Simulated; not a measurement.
# Pt3Se4Cs2, a composed functional: a self-consistent calculation at fixed positions

Program: an electronic-structure code (development build), plane waves with its own PAW datasets. The cell is a known structure type with other elements put in, at an estimated volume. It was generated, and needn't be a real material.

## Input

Lengths are in Å, energies in eV and positions fractional. Keys for the starting density, mixing and convergence are left out.

```yaml
crystal:
  lattice:
    - [-5.58641, 0.0, 3.287031]
    - [5.58641, 0.0, 3.287031]
    - [0.0, 6.995872, 3.287031]
  atoms:
    - { symbol: Pt, position: [0.0, 0.0, 0.0] }
    - { symbol: Se, position: [0.719, 0.049, 0.232] }
    - { symbol: Se, position: [0.281, 0.951, 0.768] }
    - { symbol: Se, position: [0.951, 0.281, 0.768] }
    - { symbol: Se, position: [0.049, 0.719, 0.232] }
    - { symbol: Pt, position: [0.0, 0.5, 0.0] }
    - { symbol: Pt, position: [0.5, 0.0, 0.0] }
    - { symbol: Cs, position: [0.658, 0.658, 0.684] }
    - { symbol: Cs, position: [0.342, 0.342, 0.316] }
kpoints:
  mp_grid: { grid: [2, 2, 2], shift: [0, 0, 0] }
magnetization:
  spin_polarized: false
scf:
  occupations: { method: fermi_dirac }
hamiltonian:
  pseudopotentials: { kind: paw }
  xc: { preset: r2scan0, exx: 0.202 }
basis:
  ecutwfc: 500
```

## Result

The hybrid ran on the mesh above. Its free energy and density were then corrected to a 4×4×3 mesh, by adding the change that an r2SCAN run showed between the two meshes.

- Free energy: -70892.4194 eV per cell, -7876.9355 eV per atom (its zero depends on the PAW datasets)
- Valence electrons: 136
- k-points at the start of the run: 5
- Spin: not polarised

Electrons near each atom are the smooth valence density's integral over a sphere (radii in Å: Pt 1.40, Se 1.40, Cs 1.40). The spheres may overlap, only waves up to 11 Å⁻¹ are summed, and the values aren't ionic charges.

| Atom | Electrons |
|---|---|
| Pt 1 | 17.18 |
| Se 2 | 15.22 |
| Se 3 | 15.22 |
| Se 4 | 15.22 |
| Se 5 | 15.22 |
| Pt 6 | 17.08 |
| Pt 7 | 17.08 |
| Cs 8 | 6.70 |
| Cs 9 | 6.70 |

Long-wave Fourier components of the smooth valence density, as its integral over the cell times exp(-iG·r), in electrons:

| h k l | d, Å | Re | Im |
|---|---|---|---|
| 0 0 1 | 6.996 | 49.9 | 0.00 |
| 1 -1 0 | 5.586 | -30.2 | 0.00 |
| 0 1 0 | 5.252 | 29.7 | 0.00 |
| 0 1 1 | 5.252 | 29.7 | 0.00 |
| 1 0 0 | 5.252 | 29.7 | 0.00 |
| 1 0 1 | 5.252 | 29.7 | 0.00 |
| 1 -1 1 | 4.365 | -20.8 | 0.00 |
| 1 -1 -1 | 4.365 | -20.8 | 0.00 |
| 0 1 2 | 3.601 | 6.29 | 0.00 |
| 0 1 -1 | 3.601 | 6.29 | 0.00 |
| 1 0 2 | 3.601 | 6.29 | 0.00 |
| 1 0 -1 | 3.601 | 6.29 | 0.00 |
| 0 0 2 | 3.498 | -14.6 | 0.00 |
| 1 1 1 | 3.287 | 41.1 | 0.00 |

This state isn't known to be the ground state.
